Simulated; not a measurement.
# BiAl2Pb2, a composed functional: a self-consistent calculation at fixed positions

Program: an electronic-structure code (development build), plane waves with its own PAW datasets. The cell is a known structure type with other elements put in, then strained and with its atoms displaced. It was generated, and needn't be a real material.

## Input

Lengths are in Å, energies in eV and positions fractional. Keys for the starting density, mixing and convergence are left out.

```yaml
crystal:
  lattice:
    - [-2.112886, 3.412005, 4.380183]
    - [4.224975, -0.005981, 0.004258]
    - [2.103313, 3.409335, -4.382754]
  atoms:
    - { symbol: Bi, position: [0.996809, 0.009598, 0.989767] }
    - { symbol: Al, position: [0.712145, 0.204174, 0.28248] }
    - { symbol: Al, position: [0.270616, 0.769381, 0.723078] }
    - { symbol: Pb, position: [0.707212, 0.503682, 0.702607] }
    - { symbol: Pb, position: [0.298426, 0.509024, 0.295632] }
kpoints:
  mp_grid: { grid: [4, 5, 4], shift: [0.0, 0.5, 0.0] }
magnetization:
  spin_polarized: false
scf:
  occupations: { method: fermi_dirac }
  lower_state_search: "off"
hamiltonian:
  pseudopotentials: { kind: paw }
  xc:
    exchange: { pbe: { weight: 1.0, kappa: 0.89, mu: 0.1237 } }
    correlation: pbesol
basis:
  ecutwfc: 420
```

## Result

- Free energy: -36802.9638 eV per cell, -7360.5928 eV per atom (its zero depends on the PAW datasets)
- Energy extrapolated to zero smearing: -36802.9201 eV per cell
- Valence electrons: 49
- k-points at the start of the run: 42
- Spin: not polarised

Electrons near each atom are the smooth valence density's integral over a sphere (radii in Å: Bi 1.40, Al 1.40, Pb 1.40). The spheres may overlap, only waves up to 11 Å⁻¹ are summed, and the values aren't ionic charges.

| Atom | Electrons |
|---|---|
| Bi 1 | 12.97 |
| Al 2 | 1.74 |
| Al 3 | 1.75 |
| Pb 4 | 12.21 |
| Pb 5 | 12.18 |

Long-wave Fourier components of the smooth valence density, as its integral over the cell times exp(-iG·r), in electrons:

| h k l | d, Å | Re | Im |
|---|---|---|---|
| 0 0 1 | 5.386 | 4.82 | 0.74 |
| 1 0 0 | 5.382 | 4.97 | 0.31 |
| 1 0 -1 | 4.384 | 28.5 | -1.12 |
| 0 1 0 | 3.809 | -8.23 | 0.18 |
| 1 -1 -1 | 3.803 | -8.30 | -0.15 |
| 1 -1 0 | 3.596 | 12.3 | 0.91 |
| 0 1 1 | 3.587 | 13.0 | -0.26 |
| 1 0 1 | 3.411 | -3.77 | 0.99 |
| 0 1 -1 | 2.783 | 11.4 | -1.01 |
| 1 1 0 | 2.778 | 11.8 | -0.46 |
| 2 -1 -1 | 2.777 | 11.3 | 0.28 |
| 1 -1 -2 | 2.774 | 11.9 | -0.29 |
| 0 0 2 | 2.693 | -4.54 | 0.80 |
| 2 0 0 | 2.691 | -4.55 | 0.62 |

This state isn't known to be the ground state.
